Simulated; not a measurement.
# InCd, PBE: a self-consistent calculation at fixed positions

Program: an electronic-structure code (development build), plane waves with its own PAW datasets. The cell is a known structure type with other elements put in, then strained and with its atoms displaced. It was generated, and needn't be a real material.

## Input

Lengths are in Å, energies in eV and positions fractional. Keys for the starting density, mixing and convergence are left out.

```yaml
crystal:
  lattice:
    - [1.794646, 3.168751, -0.0021]
    - [-1.840842, 3.195423, -0.004268]
    - [0.018028, -2.125851, 4.428481]
  atoms:
    - { symbol: In, position: [0.486116, 0.473773, 0.503751] }
    - { symbol: Cd, position: [0.016178, 0.955836, 0.012452] }
kpoints:
  mp_grid: { grid: [6, 6, 4], shift: [0.0, 0.0, 0.5] }
magnetization:
  spin_polarized: false
scf:
  occupations: { method: fermi_dirac, width: 0.0325 }
  lower_state_search: "off"
hamiltonian:
  pseudopotentials: { kind: paw }
  xc: pbe
basis:
  ecutwfc: 420
```

## Result

- Free energy: -13852.1990 eV per cell, -6926.0995 eV per atom (its zero depends on the PAW datasets)
- Energy extrapolated to zero smearing: -13852.1958 eV per cell
- Valence electrons: 33
- k-points at the start of the run: 72
- Spin: not polarised

Electrons near each atom are the smooth valence density's integral over a sphere (radii in Å: In 1.40, Cd 1.40). The spheres may overlap, only waves up to 11 Å⁻¹ are summed, and the values aren't ionic charges.

| Atom | Electrons |
|---|---|
| In 1 | 11.39 |
| Cd 2 | 18.70 |

Long-wave Fourier components of the smooth valence density, as its integral over the cell times exp(-iG·r), in electrons:

| h k l | d, Å | Re | Im |
|---|---|---|---|
| 0 0 1 | 4.426 | 6.51 | -1.05 |
| 1 1 -1 | 3.096 | 5.83 | 1.34 |
| 0 1 0 | 3.088 | 5.56 | 2.49 |
| 1 0 0 | 3.053 | 5.90 | -2.06 |
| 0 1 -1 | 2.868 | 19.3 | 5.89 |
| 1 1 0 | 2.867 | 19.8 | 4.08 |
| 1 0 -1 | 2.836 | 20.0 | 0.49 |
| 1 1 -2 | 2.299 | 15.6 | 5.19 |
| 0 1 1 | 2.293 | 16.1 | 2.92 |
| 1 0 1 | 2.280 | 16.1 | -1.55 |
| 0 0 2 | 2.213 | 15.6 | -1.87 |
| 0 1 -2 | 2.039 | 3.81 | 2.95 |
| 1 1 1 | 2.037 | 4.65 | -0.18 |
| 1 0 -2 | 2.027 | 4.58 | -0.12 |

This state isn't known to be the ground state.
